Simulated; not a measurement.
# V2Mg2O5, r2SCAN +U: a self-consistent calculation at fixed positions

Program: an electronic-structure code (development build), plane waves with its own PAW datasets. The cell is a crystal's, with a point defect. It was generated, and needn't be a real material.

## Input

Lengths are in Å, energies in eV and positions fractional. Keys for the starting density, mixing and convergence are left out.

```yaml
crystal:
  lattice:
    - [5.266781, 0.034253, -0.019641]
    - [2.600963, -4.944052, 0.031416]
    - [0.019448, 0.04313, -5.242771]
  atoms:
    - { symbol: V, position: [0.335925, 0.355873, 0.986037] }
    - { symbol: V, position: [0.66751, 0.647326, 0.008574] }
    - { symbol: Mg, position: [0.199968, 0.613033, 0.528189] }
    - { symbol: Mg, position: [0.782089, 0.387355, 0.505842] }
    - { symbol: O, position: [0.499183, 0.500353, 0.756293] }
    - { symbol: O, position: [0.98677, 0.514104, 0.232895] }
    - { symbol: O, position: [0.482869, 0.516372, 0.234639] }
    - { symbol: O, position: [0.984992, 0.012189, 0.505354] }
    - { symbol: O, position: [0.470518, 0.011007, 0.992673] }
  symmetry: { detect: false, time_reversal: true }
kpoints:
  mp_grid: { grid: [4, 4, 4], shift: [0.0, 0.0, 0.5] }
magnetization:
  spin_polarized: true
scf:
  occupations: { method: fermi_dirac }
  lower_state_search: "off"
hamiltonian:
  pseudopotentials: { kind: paw }
  xc: r2scan
  hubbard: { projectors: atomic, sites: [{ species: V, l: d, u_eff: 6.5 }] }
total_charge: 2
basis:
  ecutwfc: 500
```

## Result

- Free energy: -12534.4701 eV per cell, -1392.7189 eV per atom (its zero depends on the PAW datasets)
- Energy extrapolated to zero smearing: -12534.4652 eV per cell
- Valence electrons: 74
- k-points at the start of the run: 32
- Spin: collinear
- Total spin moment of the cell: about 2.0 μB

Electrons near each atom are the smooth valence density's integral over a sphere (radii in Å: V 1.40, Mg 1.40, O 0.95). The spheres may overlap, only waves up to 11 Å⁻¹ are summed, and the values aren't ionic charges. The spin moments are the program's own, from other spheres that don't overlap.

| Atom | Electrons | Spin moment, μB |
|---|---|---|
| V 1 | 12.92 | 1.14 |
| V 2 | 12.81 | 1.42 |
| Mg 3 | 9.68 | 0.00 |
| Mg 4 | 9.94 | 0.00 |
| O 5 | 5.88 | -0.08 |
| O 6 | 5.70 | -0.16 |
| O 7 | 5.80 | -0.14 |
| O 8 | 5.41 | -0.79 |
| O 9 | 5.71 | -0.41 |

Long-wave Fourier components of the smooth valence density, as its integral over the cell times exp(-iG·r), in electrons:

| h k l | d, Å | Re | Im |
|---|---|---|---|
| 0 0 1 | 5.242 | 5.62 | -3.18 |
| 0 1 0 | 4.960 | -30.8 | 0.45 |
| 1 0 0 | 4.677 | -11.7 | -0.30 |
| 1 1 0 | 4.627 | 5.20 | 0.03 |
| 0 1 -1 | 3.633 | -2.22 | -3.64 |
| 0 1 1 | 3.574 | 0.43 | 4.37 |
| 1 0 1 | 3.515 | -20.5 | -6.46 |
| 1 1 -1 | 3.471 | -20.7 | -6.36 |
| 1 1 1 | 3.467 | -24.8 | 4.73 |
| 1 0 -1 | 3.465 | -24.4 | 3.29 |
| 1 -1 0 | 2.817 | 8.41 | -0.85 |
| 1 2 0 | 2.784 | -2.37 | -1.52 |
| 2 1 0 | 2.633 | 23.0 | 1.81 |
| 0 0 2 | 2.621 | 23.5 | -3.58 |

This state isn't known to be the ground state.
